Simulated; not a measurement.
# BO4GeLiMg3NF3, PBE: a self-consistent calculation at fixed positions

Program: an electronic-structure code (development build), plane waves with its own PAW datasets. The cell is a stack of two films. It was generated, and needn't be a real material.

## Input

Lengths are in Å, energies in eV and positions fractional. Keys for the starting density, mixing and convergence are left out.

```yaml
crystal:
  lattice:
    - [4.415858, 0.0035, 0.001661]
    - [-0.0035, -4.412348, -0.000657]
    - [0.003059, 0.001209, 8.130164]
  atoms:
    - { symbol: B, position: [0.535081, 0.044963, 0.150713] }
    - { symbol: O, position: [0.689495, 0.857027, 0.292142] }
    - { symbol: O, position: [0.306447, 0.836523, 0.060714] }
    - { symbol: O, position: [0.360656, 0.26351, 0.294438] }
    - { symbol: O, position: [0.735421, 0.199127, 0.04512] }
    - { symbol: Ge, position: [0.485625, 0.551634, 0.389] }
    - { symbol: Li, position: [0.016553, 0.044316, 0.394693] }
    - { symbol: Mg, position: [0.902375, 0.491998, 0.616161] }
    - { symbol: Mg, position: [0.908091, 0.011685, 0.838445] }
    - { symbol: Mg, position: [0.460805, 0.490864, 0.878442] }
    - { symbol: "N", position: [0.917603, 0.47813, 0.849204] }
    - { symbol: F, position: [0.409768, 0.981328, 0.864894] }
    - { symbol: F, position: [0.43269, 0.437609, 0.585066] }
    - { symbol: F, position: [0.883544, 0.002712, 0.595155] }
kpoints:
  mp_grid: { grid: [4, 4, 3], shift: [0.0, 0.5, 0.0] }
magnetization:
  spin_polarized: false
scf:
  occupations: { method: fermi_dirac }
  lower_state_search: "off"
hamiltonian:
  pseudopotentials: { kind: paw }
  xc: pbe
basis:
  ecutwfc: 420
```

## Result

- Free energy: -15505.6826 eV per cell, -1107.5488 eV per atom (its zero depends on the PAW datasets)
- Energy extrapolated to zero smearing: -15505.5929 eV per cell
- Valence electrons: 100
- k-points at the start of the run: 24
- Spin: not polarised

Electrons near each atom are the smooth valence density's integral over a sphere (radii in Å: B 1.15, O 0.95, Ge 1.40, Li 1.40, Mg 1.40, N 1.02, F 0.96). The spheres may overlap, only waves up to 11 Å⁻¹ are summed, and the values aren't ionic charges.

| Atom | Electrons |
|---|---|
| B 1 | 4.26 |
| O 2 | 5.77 |
| O 3 | 5.62 |
| O 4 | 5.92 |
| O 5 | 5.82 |
| Ge 6 | 15.21 |
| Li 7 | 3.99 |
| Mg 8 | 9.60 |
| Mg 9 | 9.56 |
| Mg 10 | 9.25 |
| N 11 | 4.83 |
| F 12 | 6.74 |
| F 13 | 6.84 |
| F 14 | 6.77 |

Long-wave Fourier components of the smooth valence density, as its integral over the cell times exp(-iG·r), in electrons:

| h k l | d, Å | Re | Im |
|---|---|---|---|
| 0 0 1 | 8.130 | -1.96 | 9.67 |
| 1 0 0 | 4.416 | -15.2 | 8.16 |
| 0 1 0 | 4.412 | -5.29 | -3.00 |
| 0 0 2 | 4.065 | 1.85 | 16.4 |
| 1 0 1 | 3.882 | -7.67 | 12.9 |
| 1 0 -1 | 3.879 | 3.61 | -19.2 |
| 0 1 -1 | 3.878 | 13.0 | 1.39 |
| 0 1 1 | 3.878 | 18.9 | -3.14 |
| 1 -1 0 | 3.124 | 14.5 | 7.77 |
| 1 1 0 | 3.119 | 17.8 | 3.64 |
| 1 0 2 | 2.992 | 3.37 | -17.4 |
| 0 1 -2 | 2.990 | -1.35 | 1.40 |
| 1 0 -2 | 2.990 | -7.67 | 14.6 |
| 0 1 2 | 2.989 | -8.24 | -1.98 |

This state isn't known to be the ground state.
